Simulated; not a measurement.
# Lu2Si2O7, r2SCAN: a self-consistent calculation at fixed positions

Program: an electronic-structure code (development build), plane waves with its own PAW datasets. The cell is strained, with displaced atoms. It was generated, and needn't be a real material.

## Input

Lengths are in Å, energies in eV and positions fractional. Keys for the starting density, mixing and convergence are left out.

```yaml
crystal:
  lattice:
    - [3.431032, 4.242202, -0.147348]
    - [3.428953, -4.240611, -0.000134]
    - [1.093426, 0.07702, -4.700735]
  atoms:
    - { symbol: Lu, position: [0.282383, 0.686277, 0.988812] }
    - { symbol: Lu, position: [0.716904, 0.297086, 0.017154] }
    - { symbol: Si, position: [0.219199, 0.21491, 0.601264] }
    - { symbol: Si, position: [0.784364, 0.766716, 0.42303] }
    - { symbol: O, position: [0.997162, 0.00274, 0.485856] }
    - { symbol: O, position: [0.409078, 0.394035, 0.281969] }
    - { symbol: O, position: [0.603268, 0.648618, 0.718358] }
    - { symbol: O, position: [0.391766, 0.077467, 0.802092] }
    - { symbol: O, position: [0.903917, 0.606787, 0.211884] }
    - { symbol: O, position: [0.608397, 0.926155, 0.231982] }
    - { symbol: O, position: [0.088262, 0.402572, 0.763131] }
kpoints:
  mp_grid: { grid: [4, 4, 4], shift: [0.0, 0.0, 0.0] }
magnetization:
  spin_polarized: false
scf:
  occupations: { method: tetrahedron }
  lower_state_search: "off"
hamiltonian:
  pseudopotentials: { kind: paw }
  xc: r2scan
basis:
  ecutwfc: 500
```

## Result

- Free energy: -34763.8774 eV per cell, -3160.3525 eV per atom (its zero depends on the PAW datasets)
- Valence electrons: 100
- k-points at the start of the run: 36
- Spin: not polarised

Electrons near each atom are the smooth valence density's integral over a sphere (radii in Å: Lu 1.40, Si 1.40, O 0.95). The spheres may overlap, only waves up to 11 Å⁻¹ are summed, and the values aren't ionic charges.

| Atom | Electrons |
|---|---|
| Lu 1 | 23.23 |
| Lu 2 | 23.21 |
| Si 3 | 6.47 |
| Si 4 | 7.42 |
| O 5 | 5.93 |
| O 6 | 5.86 |
| O 7 | 5.98 |
| O 8 | 5.86 |
| O 9 | 6.00 |
| O 10 | 5.85 |
| O 11 | 5.99 |

Long-wave Fourier components of the smooth valence density, as the integral over the cell of the density times exp(-iG·r), in electrons:

| h k l | d, Å | Re | Im |
|---|---|---|---|
| 0 1 0 | 5.251 | -15.0 | 0.41 |
| 1 0 0 | 5.213 | -10.9 | 0.70 |
| 0 0 1 | 4.674 | 34.4 | -1.18 |
| 1 -1 0 | 4.240 | -22.7 | 2.46 |
| 1 0 1 | 3.924 | -1.16 | -0.18 |
| 0 1 1 | 3.840 | -14.8 | -0.74 |
| 1 1 0 | 3.324 | 20.7 | 1.77 |
| 0 1 -1 | 3.223 | -16.5 | -0.88 |
| 1 -1 1 | 3.194 | -43.5 | -0.46 |
| 1 0 -1 | 3.159 | -20.6 | -0.81 |
| 1 1 1 | 3.095 | 38.9 | -0.80 |
| 1 -1 -1 | 3.089 | -35.2 | -0.24 |
| 0 2 0 | 2.626 | -14.1 | -2.97 |
| 1 -2 0 | 2.608 | 22.6 | -3.58 |

This state isn't known to be the ground state.
